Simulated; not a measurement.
# Ti4Sn2, a composed functional: a self-consistent calculation at fixed positions

Program: an electronic-structure code (development build), plane waves with its own PAW datasets. The cell is strained, with displaced atoms. It was generated, and needn't be a real material.

## Input

Lengths are in Å, energies in eV and positions fractional. Keys for the starting density, mixing and convergence are left out.

```yaml
crystal:
  lattice:
    - [4.798412, 0.08849, 0.063605]
    - [-2.322572, 3.947526, 0.068549]
    - [0.077918, 0.14195, 5.703025]
  atoms:
    - { symbol: Ti, position: [0.295801, 0.645232, 0.774541] }
    - { symbol: Ti, position: [0.692378, 0.36026, 0.206961] }
    - { symbol: Sn, position: [0.32385, 0.661374, 0.264444] }
    - { symbol: Sn, position: [0.64412, 0.326834, 0.765728] }
    - { symbol: Ti, position: [0.970338, 0.970143, 0.012489] }
    - { symbol: Ti, position: [0.989801, 0.019405, 0.512898] }
kpoints:
  mp_grid: { grid: [4, 5, 3], shift: [0.5, 0.0, 0.5] }
magnetization:
  spin_polarized: false
scf:
  occupations: { method: fermi_dirac }
  lower_state_search: "off"
hamiltonian:
  pseudopotentials: { kind: paw }
  xc: { exchange: { b88: 0.79, rpw86: 0.21 }, correlation: pbe }
basis:
  ecutwfc: 420
```

## Result

- Free energy: -22135.7698 eV per cell, -3689.2950 eV per atom (its zero depends on the PAW datasets)
- Energy extrapolated to zero smearing: -22135.6879 eV per cell
- Valence electrons: 76
- k-points at the start of the run: 30
- Spin: not polarised

Electrons near each atom are the smooth valence density's integral over a sphere (radii in Å: Ti 1.40, Sn 1.40). The spheres may overlap, only waves up to 11 Å⁻¹ are summed, and the values aren't ionic charges.

| Atom | Electrons |
|---|---|
| Ti 1 | 10.98 |
| Ti 2 | 11.08 |
| Sn 3 | 12.57 |
| Sn 4 | 12.61 |
| Ti 5 | 10.96 |
| Ti 6 | 10.81 |

Long-wave Fourier components of the smooth valence density, as its integral over the cell times exp(-iG·r), in electrons:

| h k l | d, Å | Re | Im |
|---|---|---|---|
| 0 0 1 | 5.696 | 4.47 | 0.26 |
| 1 0 0 | 4.177 | 1.26 | 0.96 |
| 1 -1 0 | 4.044 | -1.37 | 0.52 |
| 0 1 0 | 3.986 | -3.58 | 0.41 |
| 1 0 1 | 3.448 | -1.59 | 2.29 |
| 0 1 1 | 3.344 | 1.40 | 1.02 |
| 1 -1 -1 | 3.303 | -4.09 | -4.04 |
| 1 0 -1 | 3.294 | -1.17 | 4.20 |
| 1 -1 1 | 3.292 | 1.00 | -3.63 |
| 0 1 -1 | 3.193 | -5.54 | -0.36 |
| 0 0 2 | 2.848 | -14.3 | -0.80 |
| 1 0 2 | 2.408 | 26.9 | 0.23 |
| 2 -1 0 | 2.397 | 35.9 | 5.75 |
| 0 1 2 | 2.373 | 20.7 | -2.15 |

This state isn't known to be the ground state.
